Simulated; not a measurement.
# PdAl, a composed functional: a self-consistent calculation at fixed positions

Program: an electronic-structure code (development build), plane waves with its own PAW datasets. The cell is a crystal's, with a point defect. It was generated, and needn't be a real material.

## Input

Lengths are in Å, energies in eV and positions fractional. Keys for the starting density, mixing and convergence are left out.

```yaml
crystal:
  lattice:
    - [3.054517, 0.010385, -0.035517]
    - [0.010385, 3.021684, 0.003474]
    - [-0.035517, 0.003474, 3.073876]
  atoms:
    - { symbol: Pd, position: [0.50968, 0.470663, 0.474866] }
    - { symbol: Al, position: [0.99662, 0.984086, 0.015785] }
kpoints:
  mp_grid: { grid: [6, 6, 6], shift: [0.5, 0.0, 0.5] }
magnetization:
  spin_polarized: false
scf:
  occupations: { method: fermi_dirac, width: 0.1104 }
  lower_state_search: "off"
hamiltonian:
  pseudopotentials: { kind: paw }
  xc: { exchange: r2scan, correlation: pbe }
basis:
  ecutwfc: 500
```

## Result

- Free energy: -7527.3068 eV per cell, -3763.6534 eV per atom (its zero depends on the PAW datasets)
- Energy extrapolated to zero smearing: -7527.3000 eV per cell
- Valence electrons: 21
- k-points at the start of the run: 108
- Spin: not polarised

Electrons near each atom are the smooth valence density's integral over a sphere (radii in Å: Pd 1.40, Al 1.40). The spheres may overlap, only waves up to 11 Å⁻¹ are summed, and the values aren't ionic charges.

| Atom | Electrons |
|---|---|
| Pd 1 | 17.58 |
| Al 2 | 2.31 |

Long-wave Fourier components of the smooth valence density, as its integral over the cell times exp(-iG·r), in electrons:

| h k l | d, Å | Re | Im |
|---|---|---|---|
| 0 0 1 | 3.073 | -11.2 | -1.96 |
| 1 0 0 | 3.054 | -11.3 | 0.74 |
| 0 1 0 | 3.022 | -11.1 | -2.12 |
| 1 0 -1 | 2.192 | 8.11 | -1.83 |
| 0 1 1 | 2.157 | 7.64 | 2.75 |
| 1 1 0 | 2.155 | 8.05 | 1.00 |
| 0 1 -1 | 2.152 | 8.09 | 0.20 |
| 1 0 1 | 2.142 | 7.97 | 0.79 |
| 1 -1 0 | 2.141 | 7.78 | -1.96 |
| 1 1 -1 | 1.777 | -6.24 | 0.17 |
| 1 -1 -1 | 1.772 | -5.73 | 2.37 |
| 1 1 1 | 1.753 | -5.86 | -1.65 |
| 1 -1 1 | 1.742 | -6.00 | 0.54 |
| 0 0 2 | 1.537 | 4.13 | 1.41 |

This state isn't known to be the ground state.
